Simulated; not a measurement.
# YP, PBE: a self-consistent calculation at fixed positions

Program: an electronic-structure code (development build), plane waves with its own PAW datasets. The cell is a crystal's, with a point defect. It was generated, and needn't be a real material.

## Input

Lengths are in Å, energies in eV and positions fractional. Keys for the starting density, mixing and convergence are left out.

```yaml
crystal:
  lattice:
    - [-0.003256, 2.816159, 2.815924]
    - [2.805268, 0.004212, 2.808456]
    - [2.804738, 2.808162, 0.004742]
  atoms:
    - { symbol: "Y", position: [0.977134, 0.974231, 0.038678] }
    - { symbol: P, position: [0.475987, 0.509447, 0.52548] }
kpoints:
  mp_grid: { grid: [6, 6, 6], shift: [0.0, 0.0, 0.0] }
magnetization:
  spin_polarized: false
scf:
  occupations: { method: fermi_dirac }
  lower_state_search: "off"
hamiltonian:
  pseudopotentials: { kind: paw }
  xc: pbe
basis:
  ecutwfc: 420
```

## Result

- Free energy: -4607.6361 eV per cell, -2303.8181 eV per atom (its zero depends on the PAW datasets)
- Energy extrapolated to zero smearing: -4607.6324 eV per cell
- Valence electrons: 16
- k-points at the start of the run: 112
- Spin: not polarised

Electrons near each atom are the smooth valence density's integral over a sphere (radii in Å: Y 1.40, P 1.39). The spheres may overlap, only waves up to 11 Å⁻¹ are summed, and the values aren't ionic charges.

| Atom | Electrons |
|---|---|
| Y 1 | 8.92 |
| P 2 | 4.67 |

Long-wave Fourier components of the smooth valence density, as the integral over the cell of the density times exp(-iG·r), in electrons:

| h k l | d, Å | Re | Im |
|---|---|---|---|
| 1 0 0 | 3.251 | 3.50 | 0.49 |
| 1 1 1 | 3.245 | 3.52 | 0.52 |
| 0 1 0 | 3.239 | 3.45 | 1.07 |
| 0 0 1 | 3.238 | 3.38 | -1.03 |
| 1 0 1 | 2.810 | 6.40 | -0.49 |
| 1 1 0 | 2.810 | 6.19 | 1.58 |
| 0 1 1 | 2.807 | 6.35 | -0.75 |
| 2 1 1 | 1.991 | 3.03 | 0.60 |
| 1 -1 0 | 1.987 | 3.07 | 0.01 |
| 1 0 -1 | 1.987 | 2.85 | 1.14 |
| 1 2 1 | 1.985 | 2.99 | 0.58 |
| 1 1 2 | 1.984 | 3.01 | -0.56 |
| 0 1 -1 | 1.983 | 2.83 | 1.12 |
| 2 0 1 | 1.697 | 2.02 | 0.10 |

This state isn't known to be the ground state.
